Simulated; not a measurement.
# NdSn3, r2SCAN: a self-consistent calculation at fixed positions

Program: an electronic-structure code (development build), plane waves with its own PAW datasets. The cell is a known structure type with other elements put in, at an estimated volume. It was generated, and needn't be a real material.

## Input

Lengths are in Å, energies in eV and positions fractional. Keys for the starting density, mixing and convergence are left out.

```yaml
crystal:
  lattice:
    - [4.752261, 0.0, 0.0]
    - [0.0, 4.752261, 0.0]
    - [0.0, 0.0, 4.752261]
  atoms:
    - { symbol: Nd, position: [0.0, 0.0, 0.0] }
    - { symbol: Sn, position: [0.0, 0.5, 0.5] }
    - { symbol: Sn, position: [0.5, 0.0, 0.5] }
    - { symbol: Sn, position: [0.5, 0.5, 0.0] }
kpoints:
  mp_grid: { grid: [4, 4, 4], shift: [0.5, 0.5, 0.5] }
magnetization:
  spin_polarized: false
scf:
  occupations: { method: fermi_dirac }
  lower_state_search: standard
hamiltonian:
  pseudopotentials: { kind: paw }
  xc: r2scan
basis:
  ecutwfc: 500
```

## Result

- Free energy: -25460.6948 eV per cell, -6365.1737 eV per atom (its zero depends on the PAW datasets)
- Energy extrapolated to zero smearing: -25460.5498 eV per cell
- Valence electrons: 56
- k-points at the start of the run: 32 (the crystal's symmetry wasn't imposed)
- Spin: not polarised

Electrons near each atom are the smooth valence density's integral over a sphere (radii in Å: Nd 1.40, Sn 1.40). The spheres may overlap, only waves up to 11 Å⁻¹ are summed, and the values aren't ionic charges.

| Atom | Electrons |
|---|---|
| Nd 1 | 11.54 |
| Sn 2 | 12.22 |
| Sn 3 | 12.22 |
| Sn 4 | 12.22 |

Long-wave Fourier components of the smooth valence density, as its integral over the cell times exp(-iG·r), in electrons:

| h k l | d, Å | Re | Im |
|---|---|---|---|
| 0 0 1 | 4.752 | -1.01 | 0.00 |
| 0 1 0 | 4.752 | -1.01 | 0.00 |
| 1 0 0 | 4.752 | -1.01 | 0.00 |
| 0 1 1 | 3.360 | -1.57 | 0.00 |
| 0 1 -1 | 3.360 | -1.57 | 0.00 |
| 1 0 1 | 3.360 | -1.57 | 0.00 |
| 1 0 -1 | 3.360 | -1.57 | 0.00 |
| 1 1 0 | 3.360 | -1.57 | 0.00 |
| 1 -1 0 | 3.360 | -1.57 | 0.00 |
| 1 1 1 | 2.744 | 28.3 | 0.00 |
| 1 1 -1 | 2.744 | 28.3 | 0.00 |
| 1 -1 1 | 2.744 | 28.3 | 0.00 |
| 1 -1 -1 | 2.744 | 28.3 | 0.00 |
| 0 0 2 | 2.376 | 23.8 | 0.00 |

This state isn't known to be the ground state.
